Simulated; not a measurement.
# Hf4, PBE: a self-consistent calculation at fixed positions

Program: an electronic-structure code (development build), plane waves with its own PAW datasets. The cell is disordered. It was generated, and needn't be a real material.

## Input

Lengths are in Å, energies in eV and positions fractional. Keys for the starting density, mixing and convergence are left out.

```yaml
crystal:
  lattice:
    - [5.518063, -0.010116, 0.431743]
    - [0.538406, 4.017059, 1.191171]
    - [-0.754355, 0.39656, 4.557342]
  atoms:
    - { symbol: Hf, position: [0.646201, 0.124495, 0.372016] }
    - { symbol: Hf, position: [0.326575, 0.788868, 0.080283] }
    - { symbol: Hf, position: [0.828256, 0.724716, 0.005652] }
    - { symbol: Hf, position: [0.110125, 0.445148, 0.623148] }
kpoints:
  mp_grid: { grid: [4, 5, 4], shift: [0.5, 0.0, 0.0] }
magnetization:
  spin_polarized: false
scf:
  occupations: { method: cold, width: 0.0323 }
  lower_state_search: "off"
hamiltonian:
  pseudopotentials: { kind: paw }
  xc: pbe
basis:
  ecutwfc: 420
```

## Result

- Free energy: -62881.6151 eV per cell, -15720.4038 eV per atom (its zero depends on the PAW datasets)
- Energy extrapolated to zero smearing: -62881.6148 eV per cell
- Valence electrons: 104
- k-points at the start of the run: 40
- Spin: not polarised

Electrons near each atom are the smooth valence density's integral over a sphere (radii in Å: Hf 1.40). The spheres may overlap, only waves up to 11 Å⁻¹ are summed, and the values aren't ionic charges.

| Atom | Electrons |
|---|---|
| Hf 1 | 24.03 |
| Hf 2 | 24.20 |
| Hf 3 | 24.29 |
| Hf 4 | 23.98 |

Long-wave Fourier components of the smooth valence density, as its integral over the cell times exp(-iG·r), in electrons:

| h k l | d, Å | Re | Im |
|---|---|---|---|
| 1 0 0 | 5.416 | 3.90 | 3.46 |
| 0 0 1 | 4.317 | 9.84 | -11.4 |
| 0 1 0 | 3.905 | -3.03 | 18.5 |
| 1 0 -1 | 3.644 | -13.3 | -22.8 |
| 0 1 1 | 3.603 | 9.07 | 25.0 |
| 1 1 0 | 3.495 | -19.2 | 18.9 |
| 1 0 1 | 3.159 | 9.96 | 21.3 |
| 1 1 1 | 3.074 | 8.08 | -39.8 |
| 1 -1 -1 | 2.930 | 23.9 | -32.5 |
| 1 -1 0 | 2.918 | -28.4 | 10.6 |
| 2 0 0 | 2.708 | -19.3 | -4.88 |
| 0 1 -1 | 2.489 | 0.00 | 58.0 |
| 2 0 -1 | 2.461 | -21.1 | 34.4 |
| 1 1 -1 | 2.460 | 1.84 | -1.62 |

This state isn't known to be the ground state.
